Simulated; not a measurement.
# SrIrF6, PBE +U with spin-orbit coupling: a self-consistent calculation at fixed positions

Program: an electronic-structure code (development build), plane waves with its own PAW datasets. The cell is a known structure type with other elements put in, then strained and with its atoms displaced. It was generated, and needn't be a real material.

## Input

Lengths are in Å, energies in eV and positions fractional. Keys for the starting density, mixing and convergence are left out.

```yaml
crystal:
  lattice:
    - [3.632789, 2.26303, 2.337924]
    - [-3.484613, 2.055113, 2.29307]
    - [-0.105973, -4.039521, 2.05905]
  atoms:
    - { symbol: Sr, position: [0.497784, 0.516887, 0.508263] }
    - { symbol: Ir, position: [0.000524, 0.993667, 0.009671], spin: 1, spin_axis: [0.80951, -0.53291, -0.2464] }
    - { symbol: F, position: [0.272966, 0.927201, 0.271844] }
    - { symbol: F, position: [0.303229, 0.257575, 0.906206] }
    - { symbol: F, position: [0.925004, 0.266304, 0.280172] }
    - { symbol: F, position: [0.738087, 0.10398, 0.728005] }
    - { symbol: F, position: [0.080856, 0.738686, 0.712436] }
    - { symbol: F, position: [0.739156, 0.752946, 0.092992] }
kpoints:
  mp_grid: { grid: [4, 4, 4], shift: [0.5, 0.5, 0.5] }
magnetization:
  noncollinear: true
  spin_orbit: true
scf:
  occupations: { method: fermi_dirac }
hamiltonian:
  pseudopotentials: { kind: paw_fr }
  xc: pbe
  hubbard:
    projectors: all-electron-ortho-atomic
    sites: [{ species: Ir, l: d, u: 3.32, j: 0.75 }]
basis:
  ecutwfc: 420
```

## Result

- Free energy: -20359.6044 eV per cell, -2544.9506 eV per atom (its zero depends on the PAW datasets)
- Energy extrapolated to zero smearing: -20359.6044 eV per cell
- Valence electrons: 69
- k-points at the start of the run: 64
- Spin: spinor wavefunctions
- Total spin moment of the cell: about (0.0, 0.0, 0.0) μB

Electrons near each atom are the smooth valence density's integral over a sphere (radii in Å: Sr 1.40, Ir 1.40, F 0.96). The spheres may overlap, only waves up to 11 Å⁻¹ are summed, and the values aren't ionic charges. The spin moments are the program's own, under a smooth weight round each atom that overlaps its neighbours', so an atom can show some of a neighbour's spin and they needn't add up to the total.

| Atom | Electrons | Spin moment (x, y, z), μB |
|---|---|---|
| Sr 1 | 7.94 | 0.00, 0.00, 0.00 |
| Ir 2 | 18.76 | 0.01, 0.02, 0.00 |
| F 3 | 7.00 | 0.02, 0.02, 0.02 |
| F 4 | 6.75 | 0.00, -0.02, -0.02 |
| F 5 | 6.89 | -0.01, 0.03, 0.02 |
| F 6 | 6.88 | 0.01, 0.01, 0.01 |
| F 7 | 6.86 | -0.01, 0.04, 0.01 |
| F 8 | 6.91 | 0.00, -0.04, -0.04 |

Eigenvalues of the Hubbard occupation matrices (spin and orbital together):

- Ir 2 5d: 0.28 0.36 0.37 0.38 0.39 0.98 0.99 0.99 0.99 0.99

Long-wave Fourier components of the smooth valence density, as its integral over the cell times exp(-iG·r), in electrons:

| h k l | d, Å | Re | Im |
|---|---|---|---|
| 1 0 0 | 4.708 | 13.6 | 0.02 |
| 0 1 0 | 4.541 | 15.7 | 0.11 |
| 0 0 1 | 4.357 | 12.2 | -0.38 |
| 1 0 -1 | 3.655 | 12.7 | 2.03 |
| 1 -1 0 | 3.554 | 14.4 | -1.41 |
| 0 1 -1 | 3.477 | 13.8 | 1.27 |
| 1 1 0 | 3.042 | 12.9 | 0.97 |
| 1 1 -1 | 2.894 | 15.2 | 0.68 |
| 0 1 1 | 2.891 | 13.6 | -1.59 |
| 1 0 1 | 2.878 | 10.3 | -0.92 |
| 1 -1 -1 | 2.802 | 14.1 | -0.60 |
| 1 -1 1 | 2.708 | 16.7 | -2.39 |
| 2 0 0 | 2.354 | -1.41 | 2.75 |
| 2 0 -1 | 2.311 | -10.0 | 2.06 |

This state isn't known to be the ground state.
